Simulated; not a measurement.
# RuOsSi2Te2, PBE: a self-consistent calculation at fixed positions

Program: an electronic-structure code (development build), plane waves with its own PAW datasets. The cell is a crystal's, with a point defect. It was generated, and needn't be a real material.

## Input

Lengths are in Å, energies in eV and positions fractional. Keys for the starting density, mixing and convergence are left out.

```yaml
crystal:
  lattice:
    - [3.491154, -0.026268, -0.034154]
    - [-0.026268, 3.483241, -0.01801]
    - [-0.090549, -0.047748, 9.114124]
  atoms:
    - { symbol: Ru, position: [0.03354, 0.555466, 0.204918] }
    - { symbol: Os, position: [0.495299, 0.011886, 0.775052] }
    - { symbol: Si, position: [0.034903, 0.015622, 0.010103] }
    - { symbol: Si, position: [0.461092, 0.514704, 0.998275] }
    - { symbol: Te, position: [0.0109, 0.510903, 0.647955] }
    - { symbol: Te, position: [0.507624, 0.002993, 0.351054] }
kpoints:
  mp_grid: { grid: [5, 5, 2], shift: [0.5, 0.0, 0.5] }
magnetization:
  spin_polarized: false
scf:
  occupations: { method: fermi_dirac }
  lower_state_search: "off"
hamiltonian:
  pseudopotentials: { kind: paw }
  xc: pbe
basis:
  ecutwfc: 420
```

## Result

- Free energy: -32493.2478 eV per cell, -5415.5413 eV per atom (its zero depends on the PAW datasets)
- Energy extrapolated to zero smearing: -32493.1847 eV per cell
- Valence electrons: 72
- k-points at the start of the run: 25
- Spin: not polarised

Electrons near each atom are the smooth valence density's integral over a sphere (radii in Å: Ru 1.40, Os 1.40, Si 1.40, Te 1.40). The spheres may overlap, only waves up to 11 Å⁻¹ are summed, and the values aren't ionic charges.

| Atom | Electrons |
|---|---|
| Ru 1 | 15.35 |
| Os 2 | 14.88 |
| Si 3 | 3.80 |
| Si 4 | 3.78 |
| Te 5 | 14.21 |
| Te 6 | 14.12 |

Long-wave Fourier components of the smooth valence density, as its integral over the cell times exp(-iG·r), in electrons:

| h k l | d, Å | Re | Im |
|---|---|---|---|
| 0 0 1 | 9.112 | -4.26 | 0.06 |
| 0 0 2 | 4.556 | -25.0 | -3.31 |
| 1 0 0 | 3.490 | 0.23 | -3.60 |
| 0 1 0 | 3.483 | 0.19 | 3.50 |
| 1 0 -1 | 3.281 | 2.18 | 2.37 |
| 0 1 -1 | 3.265 | -4.64 | -2.37 |
| 0 1 1 | 3.242 | 2.29 | 3.52 |
| 1 0 1 | 3.238 | 0.39 | -4.71 |
| 0 0 3 | 3.038 | 8.24 | -1.81 |
| 1 0 -2 | 2.798 | 2.65 | 25.8 |
| 0 1 -2 | 2.781 | -3.56 | -25.9 |
| 0 1 2 | 2.753 | 1.63 | 21.3 |
| 1 0 2 | 2.745 | -1.27 | -22.4 |
| 1 -1 0 | 2.484 | -29.7 | -1.54 |

This state isn't known to be the ground state.
